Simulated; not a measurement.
# Rb2Ir2Se4, PBE: a self-consistent calculation at fixed positions

Program: an electronic-structure code (development build), plane waves with its own PAW datasets. The cell is a known structure type with other elements put in, at an estimated volume. It was generated, and needn't be a real material.

## Input

Lengths are in Å, energies in eV and positions fractional. Keys for the starting density, mixing and convergence are left out.

```yaml
crystal:
  lattice:
    - [1.986003, 3.439856, 0.0]
    - [-1.986003, 3.439856, 0.0]
    - [0.0, 0.0, 15.785137]
  atoms:
    - { symbol: Rb, position: [0.3333, 0.3334, 0.25] }
    - { symbol: Rb, position: [0.6666, 0.6667, 0.75] }
    - { symbol: Ir, position: [0.0, 0.0, 0.0] }
    - { symbol: Ir, position: [0.0, 0.0, 0.5] }
    - { symbol: Se, position: [0.3333, 0.3334, 0.59251] }
    - { symbol: Se, position: [0.6666, 0.6667, 0.09251] }
    - { symbol: Se, position: [0.3333, 0.3334, 0.90749] }
    - { symbol: Se, position: [0.6667, 0.6667, 0.40749] }
kpoints:
  mp_grid: { grid: [5, 5, 2], shift: [0.0, 0.0, 0.0] }
magnetization:
  spin_polarized: false
scf:
  occupations: { method: fermi_dirac }
  lower_state_search: "off"
hamiltonian:
  pseudopotentials: { kind: paw }
  xc: pbe
basis:
  ecutwfc: 420
```

## Result

- Free energy: -52284.6365 eV per cell, -6535.5796 eV per atom (its zero depends on the PAW datasets)
- Energy extrapolated to zero smearing: -52284.6299 eV per cell
- Valence electrons: 116
- k-points at the start of the run: 26
- Spin: not polarised

Electrons near each atom are the smooth valence density's integral over a sphere (radii in Å: Rb 1.40, Ir 1.40, Se 1.40). The spheres may overlap, only waves up to 11 Å⁻¹ are summed, and the values aren't ionic charges.

| Atom | Electrons |
|---|---|
| Rb 1 | 7.46 |
| Rb 2 | 7.46 |
| Ir 3 | 15.62 |
| Ir 4 | 15.62 |
| Se 5 | 14.94 |
| Se 6 | 14.94 |
| Se 7 | 14.94 |
| Se 8 | 14.94 |

Long-wave Fourier components of the smooth valence density, as its integral over the cell times exp(-iG·r), in electrons:

| h k l | d, Å | Re | Im |
|---|---|---|---|
| 0 0 2 | 7.893 | 39.7 | 0.00 |
| 0 0 4 | 3.946 | 0.77 | 0.00 |
| 0 1 0 | 3.440 | -6.18 | 0.01 |
| 1 0 0 | 3.440 | -6.17 | -0.01 |
| 1 1 0 | 3.440 | -6.17 | 0.00 |
| 0 1 1 | 3.361 | 14.0 | 0.00 |
| 0 1 -1 | 3.361 | -14.0 | 0.00 |
| 1 0 1 | 3.361 | 14.0 | 0.00 |
| 1 0 -1 | 3.361 | -14.0 | 0.00 |
| 1 1 1 | 3.361 | -14.0 | 0.00 |
| 1 1 -1 | 3.361 | 14.0 | -0.01 |
| 0 1 2 | 3.153 | 16.4 | 0.00 |
| 0 1 -2 | 3.153 | 16.4 | 0.00 |
| 1 0 2 | 3.153 | 16.4 | 0.01 |

This state isn't known to be the ground state.
